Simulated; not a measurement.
# TeF3V, a composed functional: a self-consistent calculation at fixed positions

Program: an electronic-structure code (development build), plane waves with its own PAW datasets. The cell is a known structure type with other elements put in, then strained and with its atoms displaced. It was generated, and needn't be a real material.

## Input

Lengths are in Å, energies in eV and positions fractional. Keys for the starting density, mixing and convergence are left out.

```yaml
crystal:
  lattice:
    - [3.994087, -0.049511, -0.013168]
    - [-0.049511, 4.053399, 0.008927]
    - [-0.013168, 0.008927, 4.13452]
  atoms:
    - { symbol: Te, position: [7.0e-05, 0.01937, 0.96518] }
    - { symbol: F, position: [0.514567, 0.476753, 0.027949] }
    - { symbol: F, position: [0.945692, 0.510573, 0.50647] }
    - { symbol: F, position: [0.455817, 0.027873, 0.520871] }
    - { symbol: V, position: [0.505121, 0.487966, 0.500322], spin: 2.0 }
kpoints:
  mp_grid: { grid: [3, 3, 3], shift: [0, 0, 0] }
magnetization:
  spin_polarized: true
scf:
  occupations: { method: fermi_dirac }
hamiltonian:
  pseudopotentials: { kind: paw }
  xc: { preset: r2scan0, exx: 0.066 }
basis:
  ecutwfc: 500
```

## Result

The hybrid ran on the mesh above. Its free energy and density were then corrected to a 5×5×4 mesh, by adding the change that an r2SCAN run showed between the two meshes.

- Free energy: -12340.2446 eV per cell, -2468.0489 eV per atom (its zero depends on the PAW datasets)
- Valence electrons: 50
- k-points at the start of the run: 14
- Spin: collinear
- Total spin moment of the cell: about 0.0 μB

Electrons near each atom are the smooth valence density's integral over a sphere (radii in Å: Te 1.40, F 0.96, V 1.40). The spheres may overlap, only waves up to 11 Å⁻¹ are summed, and the values aren't ionic charges. The spin moments are the program's own, from other spheres that don't overlap.

| Atom | Electrons | Spin moment, μB |
|---|---|---|
| Te 1 | 13.90 | -1.07 |
| F 2 | 6.78 | -0.12 |
| F 3 | 6.83 | -0.09 |
| F 4 | 6.80 | -0.11 |
| V 5 | 12.90 | 1.74 |

Long-wave Fourier components of the smooth valence density, as its integral over the cell times exp(-iG·r), in electrons:

| h k l | d, Å | Re | Im |
|---|---|---|---|
| 0 0 1 | 4.134 | -4.63 | 2.50 |
| 0 1 0 | 4.052 | -4.45 | -3.70 |
| 1 0 0 | 3.993 | -4.49 | 1.27 |
| 0 1 1 | 2.900 | 11.9 | 2.72 |
| 0 1 -1 | 2.888 | 11.5 | -3.96 |
| 1 0 -1 | 2.881 | 11.5 | -2.57 |
| 1 -1 0 | 2.880 | 12.4 | -5.55 |
| 1 0 1 | 2.863 | 11.8 | 2.25 |
| 1 1 0 | 2.810 | 11.6 | -2.41 |
| 1 -1 -1 | 2.372 | 13.4 | 4.42 |
| 1 -1 1 | 2.355 | 13.2 | 4.54 |
| 1 1 -1 | 2.326 | 13.5 | 0.85 |
| 1 1 1 | 2.322 | 14.1 | 0.79 |
| 0 0 2 | 2.067 | 23.8 | -0.22 |

This state isn't known to be the ground state. A hybrid can settle in a wrong state on a partly filled d or f shell, so these values are doubtful.
